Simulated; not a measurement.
# P2Eu2Au2, a composed functional: a self-consistent calculation at fixed positions

Program: an electronic-structure code (development build), plane waves with its own PAW datasets. The cell is strained, with displaced atoms. It was generated, and needn't be a real material.

## Input

Lengths are in Å, energies in eV and positions fractional. Keys for the starting density, mixing and convergence are left out.

```yaml
crystal:
  lattice:
    - [4.296048, 0.06717, -0.00192]
    - [-2.089853, 3.680167, 0.022589]
    - [-0.003675, 0.047819, 8.101719]
  atoms:
    - { symbol: P, position: [0.338196, 0.733222, 0.277337] }
    - { symbol: P, position: [0.634222, 0.344192, 0.760866] }
    - { symbol: Eu, position: [0.045388, 0.053243, 0.99734] }
    - { symbol: Eu, position: [0.980825, 0.96087, 0.498682] }
    - { symbol: Au, position: [0.292708, 0.685775, 0.776812] }
    - { symbol: Au, position: [0.62224, 0.256079, 0.24267] }
kpoints:
  mp_grid: { grid: [5, 5, 3], shift: [0.0, 0.0, 0.5] }
magnetization:
  spin_polarized: false
scf:
  occupations: { method: fermi_dirac }
  lower_state_search: "off"
hamiltonian:
  pseudopotentials: { kind: paw }
  xc: { exchange: pbe, correlation: vwn5 }
basis:
  ecutwfc: 420
```

## Result

- Free energy: -45698.5040 eV per cell, -7616.4173 eV per atom (its zero depends on the PAW datasets)
- Energy extrapolated to zero smearing: -45698.1061 eV per cell
- Valence electrons: 82
- k-points at the start of the run: 38
- Spin: not polarised

Electrons near each atom are the smooth valence density's integral over a sphere (radii in Å: P 1.39, Eu 1.40, Au 1.40). The spheres may overlap, only waves up to 11 Å⁻¹ are summed, and the values aren't ionic charges.

| Atom | Electrons |
|---|---|
| P 1 | 5.54 |
| P 2 | 4.75 |
| Eu 3 | 14.85 |
| Eu 4 | 14.80 |
| Au 5 | 18.12 |
| Au 6 | 18.37 |

Long-wave Fourier components of the smooth valence density, as its integral over the cell times exp(-iG·r), in electrons:

| h k l | d, Å | Re | Im |
|---|---|---|---|
| 0 0 1 | 8.101 | 3.33 | -0.04 |
| 0 0 2 | 4.051 | -9.50 | 5.49 |
| 1 0 0 | 3.769 | 5.56 | -5.96 |
| 0 1 0 | 3.712 | 14.1 | -1.59 |
| 1 -1 0 | 3.668 | -0.02 | -3.50 |
| 1 0 1 | 3.424 | 16.5 | 0.13 |
| 1 0 -1 | 3.411 | -18.9 | -11.2 |
| 0 1 1 | 3.390 | -21.5 | -10.8 |
| 0 1 -1 | 3.360 | 19.1 | 0.21 |
| 1 -1 -1 | 3.350 | 12.1 | 2.41 |
| 1 -1 1 | 3.333 | -15.5 | 2.31 |
| 1 0 2 | 2.766 | 34.3 | 0.87 |
| 0 1 2 | 2.753 | 17.8 | -0.66 |
| 1 0 -2 | 2.752 | 25.0 | 1.25 |

This state isn't known to be the ground state.
